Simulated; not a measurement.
# Ni8P4Yb2, r2SCAN: a self-consistent calculation at fixed positions

Program: an electronic-structure code (development build), plane waves with its own PAW datasets. The cell is a slab in vacuum. It was generated, and needn't be a real material.

## Input

Lengths are in Å, energies in eV and positions fractional. Keys for the starting density, mixing and convergence are left out.

```yaml
crystal:
  lattice:
    - [3.568273, 0.0, 0.0]
    - [0.246322, 7.057538, 0.0]
    - [0.0, 0.0, 23.7063303]
  atoms:
    - { symbol: Ni, position: [0.034558, 0.344934, 0.48814269] }
    - { symbol: Ni, position: [0.52519, 0.407752, 0.40930546] }
    - { symbol: Ni, position: [0.982242, 0.666283, 0.43535392] }
    - { symbol: Ni, position: [0.556413, 0.606797, 0.50932414] }
    - { symbol: Ni, position: [0.54052, 0.839711, 0.57988165] }
    - { symbol: Ni, position: [0.00275, 0.917128, 0.35855402] }
    - { symbol: Ni, position: [0.563826, 0.169058, 0.64144598] }
    - { symbol: Ni, position: [0.052129, 0.095251, 0.56304728] }
    - { symbol: P, position: [0.981582, 0.219657, 0.39758394] }
    - { symbol: P, position: [0.472922, 0.704551, 0.37526381] }
    - { symbol: P, position: [0.052313, 0.792433, 0.52523494] }
    - { symbol: P, position: [0.568091, 0.292558, 0.54985652] }
    - { symbol: Yb, position: [0.53335, 0.000632, 0.46314238] }
    - { symbol: Yb, position: [0.064051, 0.50923, 0.61078217] }
kpoints:
  mp_grid: { grid: [5, 3, 1], shift: [0.5, 0.0, 0.0] }
magnetization:
  spin_polarized: false
scf:
  occupations: { method: fermi_dirac }
  lower_state_search: standard
hamiltonian:
  pseudopotentials: { kind: paw }
  xc: r2scan
efield:
  axis: 3
  dipole_correction: true
  amplitude: 0.037
basis:
  ecutwfc: 500
```

## Result

- Free energy: -77414.3508 eV per cell, -5529.5965 eV per atom (its zero depends on the PAW datasets)
- Energy extrapolated to zero smearing: -77414.0929 eV per cell
- Valence electrons: 212
- k-points at the start of the run: 8
- Spin: not polarised

Electrons near each atom are the smooth valence density's integral over a sphere (radii in Å: Ni 1.38, P 1.39, Yb 1.40). The spheres may overlap, only waves up to 11 Å⁻¹ are summed, and the values aren't ionic charges.

| Atom | Electrons |
|---|---|
| Ni 1 | 18.00 |
| Ni 2 | 18.00 |
| Ni 3 | 18.05 |
| Ni 4 | 18.14 |
| Ni 5 | 17.90 |
| Ni 6 | 17.57 |
| Ni 7 | 17.32 |
| Ni 8 | 18.03 |
| P 9 | 4.86 |
| P 10 | 4.74 |
| P 11 | 5.30 |
| P 12 | 5.07 |
| Yb 13 | 22.22 |
| Yb 14 | 22.12 |

Long-wave Fourier components of the smooth valence density, as its integral over the cell times exp(-iG·r), in electrons:

| h k l | d, Å | Re | Im |
|---|---|---|---|
| 0 0 1 | 23.706 | -180 | 4.13 |
| 0 0 2 | 11.853 | 104 | -5.56 |
| 0 0 3 | 7.902 | -22.2 | 2.71 |
| 0 1 0 | 7.058 | 0.22 | 1.30 |
| 0 1 1 | 6.764 | 16.8 | -5.46 |
| 0 1 -1 | 6.764 | -11.3 | 0.52 |
| 0 1 2 | 6.064 | -24.2 | 5.32 |
| 0 1 -2 | 6.064 | 7.68 | 4.04 |
| 0 0 4 | 5.927 | -27.3 | 4.14 |
| 0 1 3 | 5.264 | 13.5 | 2.57 |
| 0 1 -3 | 5.264 | 5.65 | -12.9 |
| 0 0 5 | 4.741 | 34.4 | -12.8 |
| 0 1 4 | 4.539 | 8.34 | -15.1 |
| 0 1 -4 | 4.539 | -15.6 | 19.0 |

This state isn't known to be the ground state.
